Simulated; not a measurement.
# Ba6Zn3N6, a composed functional: a self-consistent calculation at fixed positions

Program: an electronic-structure code (development build), plane waves with its own PAW datasets. The cell is a slab in vacuum. It was generated, and needn't be a real material.

## Input

Lengths are in Å, energies in eV and positions fractional. Keys for the starting density, mixing and convergence are left out.

```yaml
crystal:
  lattice:
    - [7.310706, 0.0, 0.0]
    - [1.206562, -4.036275, 0.0]
    - [0.0, 0.0, 27.94109249]
  atoms:
    - { symbol: Ba, position: [0.457822, 0.279635, 0.40325714] }
    - { symbol: Ba, position: [0.651367, 0.190374, 0.55148349] }
    - { symbol: Ba, position: [0.810686, 0.0698, 0.69578856] }
    - { symbol: Ba, position: [0.727686, 0.624014, 0.30421144] }
    - { symbol: Ba, position: [0.917635, 0.538606, 0.45221955] }
    - { symbol: Ba, position: [0.118976, 0.390175, 0.60063802] }
    - { symbol: Zn, position: [0.097131, 0.941614, 0.35781696] }
    - { symbol: Zn, position: [0.267469, 0.81961, 0.49962814] }
    - { symbol: Zn, position: [0.434328, 0.762405, 0.64706275] }
    - { symbol: "N", position: [0.83058, 0.064573, 0.38029444] }
    - { symbol: "N", position: [0.028784, 0.979927, 0.52030601] }
    - { symbol: "N", position: [0.211786, 0.869574, 0.6679631] }
    - { symbol: "N", position: [0.356826, 0.842499, 0.33675205] }
    - { symbol: "N", position: [0.513301, 0.696356, 0.48215256] }
    - { symbol: "N", position: [0.70927, 0.622387, 0.62362755] }
kpoints:
  mp_grid: { grid: [3, 5, 1], shift: [0.5, 0.5, 0.0] }
magnetization:
  spin_polarized: false
scf:
  occupations: { method: cold, width: 0.2618 }
  lower_state_search: "off"
hamiltonian:
  pseudopotentials: { kind: paw }
  xc: { exchange: { pbe: 0.47, b88: 0.53 }, correlation: pbe }
efield:
  axis: 3
  dipole_correction: true
basis:
  ecutwfc: 420
```

## Result

- Free energy: -48053.9280 eV per cell, -3203.5952 eV per atom (its zero depends on the PAW datasets)
- Energy extrapolated to zero smearing: -48053.9637 eV per cell
- Valence electrons: 126
- k-points at the start of the run: 8
- Spin: not polarised

Electrons near each atom are the smooth valence density's integral over a sphere (radii in Å: Ba 1.40, Zn 1.40, N 1.02). The spheres may overlap, only waves up to 11 Å⁻¹ are summed, and the values aren't ionic charges.

| Atom | Electrons |
|---|---|
| Ba 1 | 7.39 |
| Ba 2 | 7.39 |
| Ba 3 | 7.34 |
| Ba 4 | 7.35 |
| Ba 5 | 7.37 |
| Ba 6 | 7.38 |
| Zn 7 | 11.57 |
| Zn 8 | 12.21 |
| Zn 9 | 12.11 |
| N 10 | 4.60 |
| N 11 | 4.73 |
| N 12 | 4.78 |
| N 13 | 4.58 |
| N 14 | 4.70 |
| N 15 | 4.57 |

Long-wave Fourier components of the smooth valence density, as its integral over the cell times exp(-iG·r), in electrons:

| h k l | d, Å | Re | Im |
|---|---|---|---|
| 0 0 1 | 27.941 | -90.3 | 0.85 |
| 0 0 2 | 13.970 | 18.1 | -0.29 |
| 0 0 3 | 9.314 | 26.4 | -1.34 |
| 1 0 0 | 7.004 | -0.94 | -4.34 |
| 0 0 4 | 6.985 | -18.9 | 2.19 |
| 1 0 1 | 6.794 | 1.41 | 2.37 |
| 1 0 -1 | 6.794 | -0.06 | 11.9 |
| 1 0 2 | 6.261 | -0.06 | -1.38 |
| 1 0 -2 | 6.261 | 0.53 | -16.6 |
| 1 0 3 | 5.598 | -2.10 | -2.04 |
| 1 0 -3 | 5.598 | -0.62 | 7.94 |
| 0 0 5 | 5.588 | -12.4 | -1.04 |
| 1 0 4 | 4.946 | 2.11 | -0.38 |
| 1 0 -4 | 4.946 | 0.37 | 7.33 |

This state isn't known to be the ground state.
